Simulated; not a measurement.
# RuBi2O2, a composed functional: a self-consistent calculation at fixed positions

Program: an electronic-structure code (development build), plane waves with its own PAW datasets. The cell is a known structure type with other elements put in, at an estimated volume. It was generated, and needn't be a real material.

## Input

Lengths are in Å, energies in eV and positions fractional. Keys for the starting density, mixing and convergence are left out.

```yaml
crystal:
  lattice:
    - [0.0, 3.743533, 0.0]
    - [3.743533, 0.0, 0.0]
    - [1.871767, 1.871767, -5.875067]
  atoms:
    - { symbol: Ru, position: [0.0, 0.0, 0.0], spin: 2.0 }
    - { symbol: Bi, position: [0.353, 0.353, 0.294] }
    - { symbol: Bi, position: [0.647, 0.647, 0.706] }
    - { symbol: O, position: [0.5, 0.0, 0.0] }
    - { symbol: O, position: [0.0, 0.5, 0.0] }
kpoints:
  mp_grid: { grid: [5, 5, 3], shift: [0, 0, 0] }
magnetization:
  spin_polarized: true
scf:
  occupations: { method: gaussian, width: 0.0989 }
hamiltonian:
  pseudopotentials: { kind: paw }
  xc: { exchange: pbesol, correlation: pbesol, exx: { coeff: 0.173 } }
basis:
  ecutwfc: 420
```

## Result

- Free energy: -31492.4737 eV per cell, -6298.4947 eV per atom (its zero depends on the PAW datasets)
- Energy extrapolated to zero smearing: -31492.4736 eV per cell
- Valence electrons: 58
- k-points at the start of the run: 24
- Spin: collinear
- Total spin moment of the cell: about 1.6 μB

Electrons near each atom are the smooth valence density's integral over a sphere (radii in Å: Ru 1.40, Bi 1.40, O 0.95). The spheres may overlap, only waves up to 11 Å⁻¹ are summed, and the values aren't ionic charges. The spin moments are the program's own, from other spheres that don't overlap.

| Atom | Electrons | Spin moment, μB |
|---|---|---|
| Ru 1 | 16.29 | 0.94 |
| Bi 2 | 12.69 | 0.00 |
| Bi 3 | 12.69 | 0.00 |
| O 4 | 5.86 | 0.16 |
| O 5 | 5.86 | 0.16 |

Long-wave Fourier components of the smooth valence density, as its integral over the cell times exp(-iG·r), in electrons:

| h k l | d, Å | Re | Im |
|---|---|---|---|
| 0 0 1 | 5.875 | 18.1 | 0.00 |
| 0 1 0 | 3.567 | -0.07 | 0.00 |
| 0 1 1 | 3.567 | -0.07 | 0.00 |
| 1 0 0 | 3.567 | -0.07 | 0.00 |
| 1 0 1 | 3.567 | -0.07 | 0.00 |
| 0 0 2 | 2.938 | 4.98 | 0.00 |
| 0 1 2 | 2.706 | 21.6 | 0.00 |
| 0 1 -1 | 2.706 | 21.6 | 0.00 |
| 1 0 2 | 2.706 | 21.6 | 0.00 |
| 1 0 -1 | 2.706 | 21.6 | 0.00 |
| 1 1 1 | 2.647 | 14.0 | 0.00 |
| 1 -1 0 | 2.647 | 14.0 | 0.00 |
| 1 1 2 | 2.413 | -3.04 | 0.00 |
| 1 1 0 | 2.413 | -3.05 | 0.00 |

This state isn't known to be the ground state.
